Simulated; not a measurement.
# In2O8Eu2, r2SCAN: a self-consistent calculation at fixed positions

Program: an electronic-structure code (development build), plane waves with its own PAW datasets. The cell is a known structure type with other elements put in, at an estimated volume. It was generated, and needn't be a real material.

## Input

Lengths are in Å, energies in eV and positions fractional. Keys for the starting density, mixing and convergence are left out.

```yaml
crystal:
  lattice:
    - [-3.83912315, 3.83912315, 3.38589275]
    - [3.83912315, -3.83912315, 3.38589275]
    - [3.83912315, 3.83912315, -3.38589275]
  atoms:
    - { symbol: In, position: [0.5, 0.5, 0.0] }
    - { symbol: In, position: [0.25, 0.75, 0.5] }
    - { symbol: O, position: [0.54, 0.35, 0.19] }
    - { symbol: O, position: [0.1, 0.41, 0.31] }
    - { symbol: O, position: [0.16, 0.35, 0.81] }
    - { symbol: O, position: [0.1, 0.79, 0.69] }
    - { symbol: O, position: [0.21, 0.9, 0.31] }
    - { symbol: O, position: [0.65, 0.46, 0.81] }
    - { symbol: O, position: [0.59, 0.9, 0.69] }
    - { symbol: O, position: [0.65, 0.84, 0.19] }
    - { symbol: Eu, position: [0.0, 0.0, 0.0] }
    - { symbol: Eu, position: [0.75, 0.25, 0.5] }
kpoints:
  mp_grid: { grid: [4, 4, 4], shift: [0.5, 0.5, 0.5] }
magnetization:
  spin_polarized: false
scf:
  occupations: { method: fermi_dirac, width: 0.0625 }
  lower_state_search: standard
hamiltonian:
  pseudopotentials: { kind: paw }
  xc: r2scan
basis:
  ecutwfc: 500
```

## Result

- Free energy: -33307.4512 eV per cell, -2775.6209 eV per atom (its zero depends on the PAW datasets)
- Energy extrapolated to zero smearing: -33307.3382 eV per cell
- Valence electrons: 108
- k-points at the start of the run: 32 (the crystal's symmetry wasn't imposed)
- Spin: not polarised

Electrons near each atom are the smooth valence density's integral over a sphere (radii in Å: In 1.40, O 0.95, Eu 1.40). The spheres may overlap, only waves up to 11 Å⁻¹ are summed, and the values aren't ionic charges.

| Atom | Electrons |
|---|---|
| In 1 | 13.61 |
| In 2 | 13.61 |
| O 3 | 5.69 |
| O 4 | 5.69 |
| O 5 | 5.69 |
| O 6 | 5.69 |
| O 7 | 5.69 |
| O 8 | 5.69 |
| O 9 | 5.69 |
| O 10 | 5.69 |
| Eu 11 | 14.37 |
| Eu 12 | 14.37 |

Long-wave Fourier components of the smooth valence density, as its integral over the cell times exp(-iG·r), in electrons:

| h k l | d, Å | Re | Im |
|---|---|---|---|
| 0 1 0 | 5.079 | -0.31 | 0.31 |
| 0 1 -1 | 5.079 | -0.31 | -0.31 |
| 1 0 0 | 5.079 | -0.31 | -0.31 |
| 1 0 -1 | 5.079 | -0.31 | 0.31 |
| 1 -1 1 | 3.839 | 45.8 | 0.00 |
| 1 -1 -1 | 3.839 | 45.8 | 0.00 |
| 0 1 1 | 3.063 | -4.12 | -4.15 |
| 0 1 -2 | 3.063 | -4.12 | 4.14 |
| 1 0 1 | 3.063 | -4.11 | 4.14 |
| 1 0 -2 | 3.063 | -4.11 | -4.14 |
| 1 -2 0 | 3.063 | -4.14 | 4.11 |
| 1 -2 1 | 3.063 | -4.14 | -4.12 |
| 2 -1 0 | 3.063 | -4.14 | 4.11 |
| 2 -1 -1 | 3.063 | -4.15 | -4.12 |

This state isn't known to be the ground state.
